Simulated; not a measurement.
# Li2SnCu, PBE with spin-orbit coupling: a self-consistent calculation at fixed positions

Program: an electronic-structure code (development build), plane waves with its own PAW datasets. The cell matches entry 1525056 of the Crystallography Open Database, at 0.981 times its volume per atom.

## Input

Lengths are in Å, energies in eV and positions fractional. Keys for the starting density, mixing and convergence are left out.

```yaml
crystal:
  lattice:
    - [0.0, 3.120798, 3.120798]
    - [3.120798, 0.0, 3.120798]
    - [3.120798, 3.120798, 0.0]
  atoms:
    - { symbol: Li, position: [0.5, 0.5, 0.5] }
    - { symbol: Sn, position: [0.0, 0.0, 0.0] }
    - { symbol: Cu, position: [0.75, 0.75, 0.75] }
    - { symbol: Li, position: [0.25, 0.25, 0.25] }
kpoints:
  mp_grid: { grid: [5, 5, 5], shift: [0.0, 0.0, 0.0] }
magnetization:
  noncollinear: true
  spin_orbit: true
scf:
  occupations: { method: fermi_dirac }
hamiltonian:
  pseudopotentials: { kind: paw_fr }
  xc: pbe
basis:
  ecutwfc: 420
```

## Result

- Free energy: -13062.6422 eV per cell, -3265.6605 eV per atom (its zero depends on the PAW datasets)
- Energy extrapolated to zero smearing: -13062.6238 eV per cell
- Valence electrons: 39
- k-points at the start of the run: 10
- Spin: spinor wavefunctions, with every site's spin moment under 0.01 μB

Electrons near each atom are the smooth valence density's integral over a sphere (radii in Å: Li 1.40, Sn 1.40, Cu 1.40). The spheres may overlap, only waves up to 11 Å⁻¹ are summed, and the values aren't ionic charges.

| Atom | Electrons |
|---|---|
| Li 1 | 2.73 |
| Sn 2 | 12.32 |
| Cu 3 | 18.51 |
| Li 4 | 2.93 |

Long-wave Fourier components of the smooth valence density, as its integral over the cell times exp(-iG·r), in electrons:

| h k l | d, Å | Re | Im |
|---|---|---|---|
| 0 0 1 | 3.604 | 7.35 | 13.6 |
| 0 1 0 | 3.604 | 7.35 | 13.6 |
| 1 0 0 | 3.604 | 7.35 | 13.6 |
| 1 1 1 | 3.604 | 7.35 | -13.6 |
| 0 1 1 | 3.121 | -6.38 | 0.00 |
| 1 0 1 | 3.121 | -6.38 | 0.00 |
| 1 1 0 | 3.121 | -6.38 | 0.00 |
| 0 1 -1 | 2.207 | 21.2 | 0.00 |
| 1 0 -1 | 2.207 | 21.2 | 0.00 |
| 1 1 2 | 2.207 | 21.2 | 0.00 |
| 1 2 1 | 2.207 | 21.2 | 0.00 |
| 1 -1 0 | 2.207 | 21.2 | 0.00 |
| 2 1 1 | 2.207 | 21.2 | 0.00 |
| 0 1 2 | 1.882 | 3.32 | -9.34 |

This state isn't known to be the ground state.
